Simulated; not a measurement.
# Cu2Sr2S4, r2SCAN +U: a self-consistent calculation at fixed positions

Program: an electronic-structure code (development build), plane waves with its own PAW datasets. The cell is a known structure type with other elements put in, at an estimated volume. It was generated, and needn't be a real material.

## Input

Lengths are in Å, energies in eV and positions fractional. Keys for the starting density, mixing and convergence are left out.

```yaml
crystal:
  lattice:
    - [1.83086354, 3.1711466, 0.0]
    - [-3.66172708, 6.3422932, 0.0]
    - [-1.83086354, 1.05704522, 7.14277374]
  atoms:
    - { symbol: Cu, position: [0.1527, 0.3473, 0.4581], spin: 1.0 }
    - { symbol: Cu, position: [0.1527, 0.8473, 0.4581], spin: -1.0 }
    - { symbol: Sr, position: [0.0, 0.0, 0.0], spin: 0.0 }
    - { symbol: Sr, position: [0.0, 0.5, 0.0], spin: 0.0 }
    - { symbol: S, position: [0.2703, 0.2297, 0.8109], spin: 0.0 }
    - { symbol: S, position: [0.2703, 0.7297, 0.8109], spin: 0.0 }
    - { symbol: S, position: [0.7324, 0.2676, 0.1972], spin: 0.0 }
    - { symbol: S, position: [0.7324, 0.7676, 0.1972], spin: 0.0 }
  symmetry: { detect: false, time_reversal: true }
kpoints:
  mp_grid: { grid: [6, 3, 3], shift: [0.0, 0.5, 0.0] }
magnetization:
  spin_polarized: true
scf:
  occupations: { method: fermi_dirac, width: 0.0387 }
  lower_state_search: "off"
hamiltonian:
  pseudopotentials: { kind: paw }
  xc: r2scan
  hubbard:
    projectors: all-electron-ortho-atomic
    sites: [{ species: Cu, l: d, u: 6.73, j: 0.68 }]
basis:
  ecutwfc: 500
```

## Result

- Free energy: -23994.7129 eV per cell, -2999.3391 eV per atom (its zero depends on the PAW datasets)
- Energy extrapolated to zero smearing: -23994.6993 eV per cell
- Valence electrons: 82
- k-points at the start of the run: 28
- Spin: collinear
- Total spin moment of the cell: about -1.8 μB

Electrons near each atom are the smooth valence density's integral over a sphere (radii in Å: Cu 1.40, Sr 1.40, S 1.32). The spheres may overlap, only waves up to 11 Å⁻¹ are summed, and the values aren't ionic charges. The spin moments are the program's own, from other spheres that don't overlap.

| Atom | Electrons | Spin moment, μB |
|---|---|---|
| Cu 1 | 18.03 | -0.04 |
| Cu 2 | 18.03 | -0.04 |
| Sr 3 | 8.67 | -0.04 |
| Sr 4 | 8.67 | -0.04 |
| S 5 | 5.44 | -0.36 |
| S 6 | 5.44 | -0.36 |
| S 7 | 5.42 | -0.28 |
| S 8 | 5.42 | -0.28 |

Long-wave Fourier components of the smooth valence density, as its integral over the cell times exp(-iG·r), in electrons:

| h k l | d, Å | Re | Im |
|---|---|---|---|
| 0 0 1 | 7.143 | -10.4 | -9.51 |
| 0 0 2 | 3.571 | 28.0 | 16.2 |
| 1 0 0 | 3.137 | 25.6 | -24.4 |
| 0 2 1 | 3.137 | 25.6 | -24.4 |
| 1 2 0 | 3.137 | 25.6 | 24.4 |
| 0 2 0 | 3.041 | -11.0 | 27.5 |
| 1 0 -1 | 3.041 | -11.0 | 27.5 |
| 1 2 1 | 3.041 | -11.0 | -27.5 |
| 1 0 1 | 2.729 | -5.32 | 17.6 |
| 0 2 2 | 2.729 | -5.30 | 17.6 |
| 1 2 -1 | 2.729 | -5.32 | -17.6 |
| 0 2 -1 | 2.549 | 5.48 | -27.0 |
| 1 0 -2 | 2.549 | 5.49 | -27.1 |
| 1 2 2 | 2.549 | 5.49 | 27.1 |

This state isn't known to be the ground state.
